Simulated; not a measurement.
# N2SiO6, a composed functional: a self-consistent calculation at fixed positions

Program: an electronic-structure code (development build), plane waves with its own PAW datasets. The cell is a known structure type with other elements put in, then strained and with its atoms displaced. It was generated, and needn't be a real material.

## Input

Lengths are in Å, energies in eV and positions fractional. Keys for the starting density, mixing and convergence are left out.

```yaml
crystal:
  lattice:
    - [2.619576, 4.440384, -0.042851]
    - [-2.699418, 4.48648, -0.001421]
    - [-0.034353, -0.021194, 4.381849]
  atoms:
    - { symbol: "N", position: [0.337557, 0.338207, 0.327132] }
    - { symbol: "N", position: [0.668019, 0.67435, 0.670843] }
    - { symbol: Si, position: [0.013275, 0.991344, 0.988209] }
    - { symbol: O, position: [0.148583, 0.71079, 0.795699] }
    - { symbol: O, position: [0.140331, 0.141346, 0.80958] }
    - { symbol: O, position: [0.74044, 0.129925, 0.800465] }
    - { symbol: O, position: [0.857638, 0.283691, 0.197858] }
    - { symbol: O, position: [0.274234, 0.867135, 0.188207] }
    - { symbol: O, position: [0.865805, 0.860981, 0.194895] }
kpoints:
  mp_grid: { grid: [4, 4, 4], shift: [0.0, 0.0, 0.5] }
magnetization:
  spin_polarized: false
scf:
  occupations: { method: fermi_dirac }
  lower_state_search: "off"
hamiltonian:
  pseudopotentials: { kind: paw }
  xc:
    exchange: { pbe: { weight: 1.0, kappa: 1.082, mu: 0.1941 } }
    correlation: lyp
basis:
  ecutwfc: 420
```

## Result

- Free energy: -4767.4879 eV per cell, -529.7209 eV per atom (its zero depends on the PAW datasets)
- Energy extrapolated to zero smearing: -4767.2746 eV per cell
- Valence electrons: 50
- k-points at the start of the run: 32
- Spin: not polarised

Electrons near each atom are the smooth valence density's integral over a sphere (radii in Å: N 1.02, Si 1.40, O 0.95). The spheres may overlap, only waves up to 11 Å⁻¹ are summed, and the values aren't ionic charges.

| Atom | Electrons |
|---|---|
| N 1 | 3.89 |
| N 2 | 3.89 |
| Si 3 | 12.88 |
| O 4 | 5.52 |
| O 5 | 5.61 |
| O 6 | 5.60 |
| O 7 | 5.43 |
| O 8 | 5.62 |
| O 9 | 5.53 |

Long-wave Fourier components of the smooth valence density, as its integral over the cell times exp(-iG·r), in electrons:

| h k l | d, Å | Re | Im |
|---|---|---|---|
| 0 1 0 | 4.604 | 9.62 | 0.27 |
| 1 0 0 | 4.533 | 10.1 | -0.35 |
| 1 1 0 | 4.463 | 9.74 | -0.06 |
| 0 0 1 | 4.381 | 8.69 | 0.30 |
| 0 1 1 | 3.188 | 5.85 | 0.14 |
| 1 0 -1 | 3.180 | 6.19 | -0.83 |
| 0 1 -1 | 3.161 | 6.63 | -0.25 |
| 1 1 -1 | 3.142 | 5.82 | -0.60 |
| 1 0 1 | 3.122 | 6.09 | -0.14 |
| 1 1 1 | 3.111 | 5.96 | -0.64 |
| 1 -1 0 | 2.659 | 0.66 | 0.51 |
| 1 2 0 | 2.616 | 0.20 | -0.59 |
| 2 1 0 | 2.577 | 0.67 | 0.17 |
| 0 2 0 | 2.302 | -9.87 | 0.03 |

This state isn't known to be the ground state.
